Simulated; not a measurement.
# Br4In2Ag2, r2SCAN with spin-orbit coupling: a self-consistent calculation at fixed positions

Program: an electronic-structure code (development build), plane waves with its own PAW datasets. The cell is a known structure type with other elements put in, then strained and with its atoms displaced. It was generated, and needn't be a real material.

## Input

Lengths are in Å, energies in eV and positions fractional. Keys for the starting density, mixing and convergence are left out.

```yaml
crystal:
  lattice:
    - [0.00414, 6.273383, 0.036441]
    - [6.237139, 0.00414, -0.031073]
    - [3.151102, 3.103037, -6.14109]
  atoms:
    - { symbol: Br, position: [0.318135, 0.390477, 0.756527] }
    - { symbol: Br, position: [0.656157, 0.152991, 0.261052] }
    - { symbol: Br, position: [0.878379, 0.84443, 0.762822] }
    - { symbol: Br, position: [0.12861, 0.639219, 0.263301] }
    - { symbol: In, position: [0.466781, 0.525376, 0.97578] }
    - { symbol: In, position: [0.257607, 0.764025, 0.537156] }
    - { symbol: Ag, position: [0.017462, 0.947533, 0.009907] }
    - { symbol: Ag, position: [0.756192, 0.266493, 0.478649] }
kpoints:
  mp_grid: { grid: [3, 3, 3], shift: [0.0, 0.5, 0.5] }
magnetization:
  noncollinear: true
  spin_orbit: true
scf:
  occupations: { method: fermi_dirac }
hamiltonian:
  pseudopotentials: { kind: paw_fr }
  xc: r2scan
basis:
  ecutwfc: 500
```

## Result

- Free energy: -37554.3547 eV per cell, -4694.2943 eV per atom (its zero depends on the PAW datasets)
- Energy extrapolated to zero smearing: -37554.3423 eV per cell
- Valence electrons: 92
- k-points at the start of the run: 14
- Spin: spinor wavefunctions, with every site's spin moment under 0.01 μB

Electrons near each atom are the smooth valence density's integral over a sphere (radii in Å: Br 1.40, In 1.40, Ag 1.40). The spheres may overlap, only waves up to 11 Å⁻¹ are summed, and the values aren't ionic charges.

| Atom | Electrons |
|---|---|
| Br 1 | 6.32 |
| Br 2 | 6.24 |
| Br 3 | 6.24 |
| Br 4 | 6.25 |
| In 5 | 11.50 |
| In 6 | 11.66 |
| Ag 7 | 18.02 |
| Ag 8 | 18.04 |

Long-wave Fourier components of the smooth valence density, as its integral over the cell times exp(-iG·r), in electrons:

| h k l | d, Å | Re | Im |
|---|---|---|---|
| 0 0 1 | 6.143 | 0.10 | 0.76 |
| 1 0 0 | 5.614 | 8.51 | 1.22 |
| 0 1 1 | 5.584 | 0.10 | 10.3 |
| 1 0 1 | 5.561 | 12.8 | -11.8 |
| 0 1 0 | 5.539 | 2.92 | 1.96 |
| 1 1 1 | 4.426 | -0.13 | 3.70 |
| 1 -1 0 | 4.420 | -2.67 | -3.69 |
| 1 -1 -1 | 3.614 | 46.3 | -16.8 |
| 1 1 0 | 3.593 | 45.2 | 14.9 |
| 1 1 2 | 3.589 | 41.2 | -13.2 |
| 1 -1 1 | 3.562 | 42.0 | 13.2 |
| 1 0 -1 | 3.448 | 0.37 | -6.93 |
| 0 1 2 | 3.439 | 12.5 | -5.25 |
| 1 0 2 | 3.411 | -2.84 | -0.44 |

This state isn't known to be the ground state.
